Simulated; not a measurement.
# Ta4Ni4Ge4, a composed functional: a self-consistent calculation at fixed positions

Program: an electronic-structure code (development build), plane waves with its own PAW datasets. The cell is a known structure type with other elements put in, at an estimated volume. It was generated, and needn't be a real material.

## Input

Lengths are in Å, energies in eV and positions fractional. Keys for the starting density, mixing and convergence are left out.

```yaml
crystal:
  lattice:
    - [6.367725, 0.0, 0.0]
    - [0.0, 3.802398, 0.0]
    - [0.0, 0.0, 7.282007]
  atoms:
    - { symbol: Ta, position: [0.01789, 0.25, 0.67656] }
    - { symbol: Ta, position: [0.48211, 0.75, 0.17656] }
    - { symbol: Ta, position: [0.51789, 0.25, 0.82344] }
    - { symbol: Ta, position: [0.98211, 0.75, 0.32344] }
    - { symbol: Ni, position: [0.15738, 0.25, 0.06922] }
    - { symbol: Ni, position: [0.34262, 0.75, 0.56922] }
    - { symbol: Ni, position: [0.65738, 0.25, 0.43078] }
    - { symbol: Ni, position: [0.84262, 0.75, 0.93078] }
    - { symbol: Ge, position: [0.27997, 0.25, 0.38311] }
    - { symbol: Ge, position: [0.22003, 0.75, 0.88311] }
    - { symbol: Ge, position: [0.77997, 0.25, 0.11689] }
    - { symbol: Ge, position: [0.72003, 0.75, 0.61689] }
kpoints:
  mp_grid: { grid: [3, 5, 3], shift: [0.0, 0.0, 0.0] }
magnetization:
  spin_polarized: false
scf:
  occupations: { method: fermi_dirac }
  lower_state_search: "off"
hamiltonian:
  pseudopotentials: { kind: paw }
  xc: { exchange: rpw86, correlation: none }
basis:
  ecutwfc: 420
```

## Result

- Free energy: -79995.2229 eV per cell, -6666.2686 eV per atom (its zero depends on the PAW datasets)
- Energy extrapolated to zero smearing: -79995.1087 eV per cell
- Valence electrons: 180
- k-points at the start of the run: 12
- Spin: not polarised

Electrons near each atom are the smooth valence density's integral over a sphere (radii in Å: Ta 1.40, Ni 1.38, Ge 1.40). The spheres may overlap, only waves up to 11 Å⁻¹ are summed, and the values aren't ionic charges.

| Atom | Electrons |
|---|---|
| Ta 1 | 11.08 |
| Ta 2 | 11.08 |
| Ta 3 | 11.08 |
| Ta 4 | 11.08 |
| Ni 5 | 17.98 |
| Ni 6 | 17.98 |
| Ni 7 | 17.98 |
| Ni 8 | 17.98 |
| Ge 9 | 13.56 |
| Ge 10 | 13.56 |
| Ge 11 | 13.56 |
| Ge 12 | 13.56 |

Long-wave Fourier components of the smooth valence density, as its integral over the cell times exp(-iG·r), in electrons:

| h k l | d, Å | Re | Im |
|---|---|---|---|
| 1 0 1 | 4.793 | 21.3 | 0.00 |
| 1 0 -1 | 4.793 | 21.3 | 0.00 |
| 0 0 2 | 3.641 | 23.4 | 0.00 |
| 0 1 1 | 3.371 | -25.4 | 0.00 |
| 0 1 -1 | 3.371 | 25.4 | 0.00 |
| 2 0 0 | 3.184 | -32.4 | 0.00 |
| 1 0 2 | 3.161 | 0.84 | 0.00 |
| 1 0 -2 | 3.161 | -0.84 | 0.00 |
| 1 1 1 | 2.979 | -11.7 | 0.00 |
| 1 1 -1 | 2.979 | -11.7 | 0.00 |
| 1 -1 1 | 2.979 | 11.7 | 0.00 |
| 1 -1 -1 | 2.979 | 11.7 | 0.00 |
| 2 0 1 | 2.917 | -6.41 | 0.00 |
| 2 0 -1 | 2.917 | 6.41 | 0.00 |

This state isn't known to be the ground state.
